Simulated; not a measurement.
# SiO6Na4, PBE: a self-consistent calculation at fixed positions

Program: an electronic-structure code (development build), plane waves with its own PAW datasets. The cell is a crystal's, with a point defect. It was generated, and needn't be a real material.

## Input

Lengths are in Å, energies in eV and positions fractional. Keys for the starting density, mixing and convergence are left out.

```yaml
crystal:
  lattice:
    - [-0.00691, 6.232491, 0.014846]
    - [5.27982, -3.122232, 0.013042]
    - [-0.018876, -0.011862, -4.843462]
  atoms:
    - { symbol: Si, position: [0.830957, 0.004514, 0.944946] }
    - { symbol: O, position: [0.415692, 0.254504, 0.505843] }
    - { symbol: O, position: [0.580455, 0.739213, 0.004285] }
    - { symbol: O, position: [0.158139, 0.739641, 0.494696] }
    - { symbol: O, position: [0.85527, 0.262106, 0.005135] }
    - { symbol: Na, position: [0.502623, 0.339012, 0.00028] }
    - { symbol: Na, position: [0.504872, 0.679341, 0.506602] }
    - { symbol: Na, position: [0.171549, 0.667426, 0.996683] }
    - { symbol: Na, position: [0.824536, 0.327531, 0.503196] }
    - { symbol: O, position: [0.069011, 0.000938, 0.095656] }
    - { symbol: O, position: [0.91984, 0.989797, 0.609728] }
kpoints:
  mp_grid: { grid: [4, 4, 4], shift: [0.5, 0.5, 0.5] }
magnetization:
  spin_polarized: false
scf:
  occupations: { method: fermi_dirac }
  lower_state_search: "off"
hamiltonian:
  pseudopotentials: { kind: paw }
  xc: pbe
total_charge: 2
basis:
  ecutwfc: 420
```

## Result

- Free energy: -9985.9254 eV per cell, -907.8114 eV per atom (its zero depends on the PAW datasets)
- Energy extrapolated to zero smearing: -9985.6329 eV per cell
- Valence electrons: 74
- k-points at the start of the run: 32
- Spin: not polarised

Electrons near each atom are the smooth valence density's integral over a sphere (radii in Å: Si 1.40, O 0.95, Na 1.40). The spheres may overlap, only waves up to 11 Å⁻¹ are summed, and the values aren't ionic charges.

| Atom | Electrons |
|---|---|
| Si 1 | 7.20 |
| O 2 | 5.15 |
| O 3 | 5.66 |
| O 4 | 5.15 |
| O 5 | 5.73 |
| Na 6 | 8.28 |
| Na 7 | 8.31 |
| Na 8 | 8.30 |
| Na 9 | 8.29 |
| O 10 | 5.43 |
| O 11 | 5.39 |

Long-wave Fourier components of the smooth valence density, as its integral over the cell times exp(-iG·r), in electrons:

| h k l | d, Å | Re | Im |
|---|---|---|---|
| 1 -1 0 | 5.372 | -0.51 | 2.92 |
| 1 0 0 | 5.361 | -0.69 | 2.61 |
| 0 1 0 | 5.276 | -3.11 | 0.56 |
| 0 0 1 | 4.843 | 2.68 | 1.41 |
| 1 0 -1 | 3.608 | 4.30 | -2.38 |
| 1 -1 -1 | 3.598 | 4.34 | -1.51 |
| 1 -1 1 | 3.597 | -1.44 | -0.20 |
| 0 1 -1 | 3.582 | 0.54 | -0.87 |
| 1 0 1 | 3.579 | -1.56 | -2.23 |
| 0 1 1 | 3.554 | 0.18 | 0.28 |
| 2 -1 0 | 3.116 | -24.0 | 1.47 |
| 1 -2 0 | 3.066 | 25.6 | 0.86 |
| 1 1 0 | 3.060 | 24.9 | 0.28 |
| 2 -2 0 | 2.686 | 11.1 | -0.08 |

This state isn't known to be the ground state.
